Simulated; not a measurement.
# Hg8, r2SCAN: a self-consistent calculation at fixed positions

Program: an electronic-structure code (development build), plane waves with its own PAW datasets. The cell is strained, with displaced atoms. It was generated, and needn't be a real material.

## Input

Lengths are in Å, energies in eV and positions fractional. Keys for the starting density, mixing and convergence are left out.

```yaml
crystal:
  lattice:
    - [3.349242, 2.070189, -2.225715]
    - [-1.727927, 5.050915, -2.420064]
    - [1.86092, 2.838856, 6.727551]
  atoms:
    - { symbol: Hg, position: [0.018091, 0.992138, 0.005805] }
    - { symbol: Hg, position: [0.003855, 0.499687, 0.489332] }
    - { symbol: Hg, position: [0.494404, 0.754388, 0.752349] }
    - { symbol: Hg, position: [0.757836, 0.639041, 0.131967] }
    - { symbol: Hg, position: [0.490085, 0.245645, 0.253299] }
    - { symbol: Hg, position: [0.246692, 0.885764, 0.378629] }
    - { symbol: Hg, position: [0.737332, 0.124996, 0.624607] }
    - { symbol: Hg, position: [0.243731, 0.385032, 0.873424] }
kpoints:
  mp_grid: { grid: [4, 4, 3], shift: [0.0, 0.0, 0.5] }
magnetization:
  spin_polarized: false
scf:
  occupations: { method: fermi_dirac }
  lower_state_search: "off"
hamiltonian:
  pseudopotentials: { kind: paw }
  xc: r2scan
basis:
  ecutwfc: 500
```

## Result

- Free energy: -110621.9132 eV per cell, -13827.7391 eV per atom (its zero depends on the PAW datasets)
- Energy extrapolated to zero smearing: -110621.8656 eV per cell
- Valence electrons: 160
- k-points at the start of the run: 26
- Spin: not polarised

Electrons near each atom are the smooth valence density's integral over a sphere (radii in Å: Hg 1.40). The spheres may overlap, only waves up to 11 Å⁻¹ are summed, and the values aren't ionic charges.

| Atom | Electrons |
|---|---|
| Hg 1 | 18.61 |
| Hg 2 | 18.62 |
| Hg 3 | 18.60 |
| Hg 4 | 18.61 |
| Hg 5 | 18.62 |
| Hg 6 | 18.62 |
| Hg 7 | 18.60 |
| Hg 8 | 18.60 |

Long-wave Fourier components of the smooth valence density, as its integral over the cell times exp(-iG·r), in electrons:

| h k l | d, Å | Re | Im |
|---|---|---|---|
| 0 0 1 | 7.477 | -1.11 | -2.05 |
| 0 1 0 | 5.400 | 2.07 | 1.76 |
| 0 1 -1 | 4.583 | -0.04 | 3.54 |
| 0 1 1 | 4.198 | -0.25 | 1.77 |
| 1 0 0 | 4.181 | 0.40 | -3.68 |
| 1 1 0 | 4.137 | -3.84 | 1.48 |
| 1 1 -1 | 3.807 | 0.64 | -3.58 |
| 0 0 2 | 3.738 | -0.98 | 1.96 |
| 1 0 -1 | 3.718 | 1.16 | 1.25 |
| 1 0 1 | 3.584 | 1.81 | -3.99 |
| 1 1 1 | 3.458 | 0.19 | 2.61 |
| 0 1 -2 | 3.215 | -0.23 | 3.82 |
| 0 1 2 | 2.949 | 1.68 | -3.09 |
| 1 1 -2 | 2.945 | 0.59 | 0.65 |

This state isn't known to be the ground state.
